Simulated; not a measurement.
# BrI2NLi6, r2SCAN: a self-consistent calculation at fixed positions

Program: an electronic-structure code (development build), plane waves with its own PAW datasets. The cell matches entry 4004106 of the Crystallography Open Database, at 1.046 times its volume per atom.

## Input

Lengths are in Å, energies in eV and positions fractional. Keys for the starting density, mixing and convergence are left out.

```yaml
crystal:
  lattice:
    - [0.0, 4.700924, 4.700924]
    - [4.700924, 0.0, 4.700924]
    - [4.700924, 4.700924, 0.0]
  atoms:
    - { symbol: Br, position: [0.0, 0.0, 0.0] }
    - { symbol: I, position: [0.75, 0.75, 0.75] }
    - { symbol: I, position: [0.25, 0.25, 0.25] }
    - { symbol: "N", position: [0.5, 0.5, 0.5] }
    - { symbol: Li, position: [0.6834, 0.3166, 0.6834] }
    - { symbol: Li, position: [0.6834, 0.3166, 0.3166] }
    - { symbol: Li, position: [0.3166, 0.6834, 0.3166] }
    - { symbol: Li, position: [0.3166, 0.6834, 0.6834] }
    - { symbol: Li, position: [0.6834, 0.6834, 0.3166] }
    - { symbol: Li, position: [0.3166, 0.3166, 0.6834] }
kpoints:
  mp_grid: { grid: [4, 4, 4], shift: [0.0, 0.0, 0.0] }
magnetization:
  spin_polarized: false
scf:
  occupations: { method: fermi_dirac, width: 0.0235 }
  lower_state_search: "off"
hamiltonian:
  pseudopotentials: { kind: paw }
  xc: r2scan
basis:
  ecutwfc: 500
```

## Result

- Free energy: -19474.0324 eV per cell, -1947.4032 eV per atom (its zero depends on the PAW datasets)
- Energy extrapolated to zero smearing: -19474.0324 eV per cell
- Valence electrons: 64
- k-points at the start of the run: 8
- Spin: not polarised

Electrons near each atom are the smooth valence density's integral over a sphere (radii in Å: Br 1.40, I 1.40, N 1.02, Li 1.40). The spheres may overlap, only waves up to 11 Å⁻¹ are summed, and the values aren't ionic charges.

| Atom | Electrons |
|---|---|
| Br 1 | 6.11 |
| I 2 | 15.10 |
| I 3 | 15.10 |
| N 4 | 5.16 |
| Li 5 | 3.38 |
| Li 6 | 3.38 |
| Li 7 | 3.38 |
| Li 8 | 3.38 |
| Li 9 | 3.38 |
| Li 10 | 3.38 |

Long-wave Fourier components of the smooth valence density, as its integral over the cell times exp(-iG·r), in electrons:

| h k l | d, Å | Re | Im |
|---|---|---|---|
| 0 0 1 | 5.428 | -5.31 | 0.00 |
| 0 1 0 | 5.428 | -5.31 | 0.00 |
| 1 0 0 | 5.428 | -5.31 | 0.00 |
| 1 1 1 | 5.428 | -5.31 | 0.00 |
| 0 1 1 | 4.701 | -11.2 | 0.00 |
| 1 0 1 | 4.701 | -11.2 | 0.00 |
| 1 1 0 | 4.701 | -11.2 | 0.00 |
| 0 1 -1 | 3.324 | 28.4 | 0.00 |
| 1 0 -1 | 3.324 | 28.4 | 0.00 |
| 1 1 2 | 3.324 | 28.4 | 0.00 |
| 1 -1 0 | 3.324 | 28.4 | 0.00 |
| 1 2 1 | 3.324 | 28.4 | 0.00 |
| 2 1 1 | 3.324 | 28.4 | 0.00 |
| 0 1 2 | 2.835 | -0.54 | 0.00 |

This state isn't known to be the ground state.
